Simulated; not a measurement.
# Sr2Zn4, a composed functional: a self-consistent calculation at fixed positions

Program: an electronic-structure code (development build), plane waves with its own PAW datasets. The cell matches entry 2310343 of the Crystallography Open Database, at 0.975 times its volume per atom.

## Input

Lengths are in Å, energies in eV and positions fractional. Keys for the starting density, mixing and convergence are left out.

```yaml
crystal:
  lattice:
    - [-2.369069, 3.864175, 3.876568]
    - [4.738138, 0.0, 0.0]
    - [2.369069, 3.864175, -3.876568]
  atoms:
    - { symbol: Sr, position: [0.302, 0.052, 0.198] }
    - { symbol: Sr, position: [0.698, 0.948, 0.802] }
    - { symbol: Zn, position: [0.274, 0.335, 0.604] }
    - { symbol: Zn, position: [0.896, 0.335, 0.226] }
    - { symbol: Zn, position: [0.726, 0.665, 0.396] }
    - { symbol: Zn, position: [0.104, 0.665, 0.774] }
kpoints:
  mp_grid: { grid: [2, 3, 2], shift: [0, 0, 0] }
magnetization:
  spin_polarized: false
scf:
  occupations: { method: fermi_dirac, width: 0.0566 }
hamiltonian:
  pseudopotentials: { kind: paw }
  xc: { preset: r2scan0, exx: 0.18 }
basis:
  ecutwfc: 500
```

## Result

The hybrid ran on the mesh above. Its free energy and density were then corrected to a 4×5×4 mesh, by adding the change that an r2SCAN run showed between the two meshes.

- Free energy: -20409.5939 eV per cell, -3401.5990 eV per atom (its zero depends on the PAW datasets)
- Valence electrons: 68
- k-points at the start of the run: 6
- Spin: not polarised

Electrons near each atom are the smooth valence density's integral over a sphere (radii in Å: Sr 1.40, Zn 1.40). The spheres may overlap, only waves up to 11 Å⁻¹ are summed, and the values aren't ionic charges.

| Atom | Electrons |
|---|---|
| Sr 1 | 8.02 |
| Sr 2 | 8.02 |
| Zn 3 | 11.19 |
| Zn 4 | 11.19 |
| Zn 5 | 11.19 |
| Zn 6 | 11.19 |

Long-wave Fourier components of the smooth valence density, as its integral over the cell times exp(-iG·r), in electrons:

| h k l | d, Å | Re | Im |
|---|---|---|---|
| 0 0 1 | 5.473 | -8.95 | 0.00 |
| 1 0 0 | 5.473 | 8.95 | 0.00 |
| 0 1 0 | 4.043 | -8.23 | 0.00 |
| 1 -1 -1 | 4.043 | -8.20 | 0.00 |
| 1 0 -1 | 3.877 | -9.01 | 0.00 |
| 1 0 1 | 3.864 | 15.8 | 0.00 |
| 0 1 -1 | 2.797 | 15.7 | 0.00 |
| 1 1 0 | 2.797 | -15.7 | 0.00 |
| 1 -1 -2 | 2.797 | 15.7 | 0.00 |
| 2 -1 -1 | 2.797 | -15.7 | 0.00 |
| 0 1 2 | 2.793 | -19.9 | 0.00 |
| 1 1 1 | 2.793 | -19.9 | 0.00 |
| 1 -1 1 | 2.793 | -19.9 | 0.00 |
| 2 -1 0 | 2.793 | -19.9 | 0.00 |

This state isn't known to be the ground state.
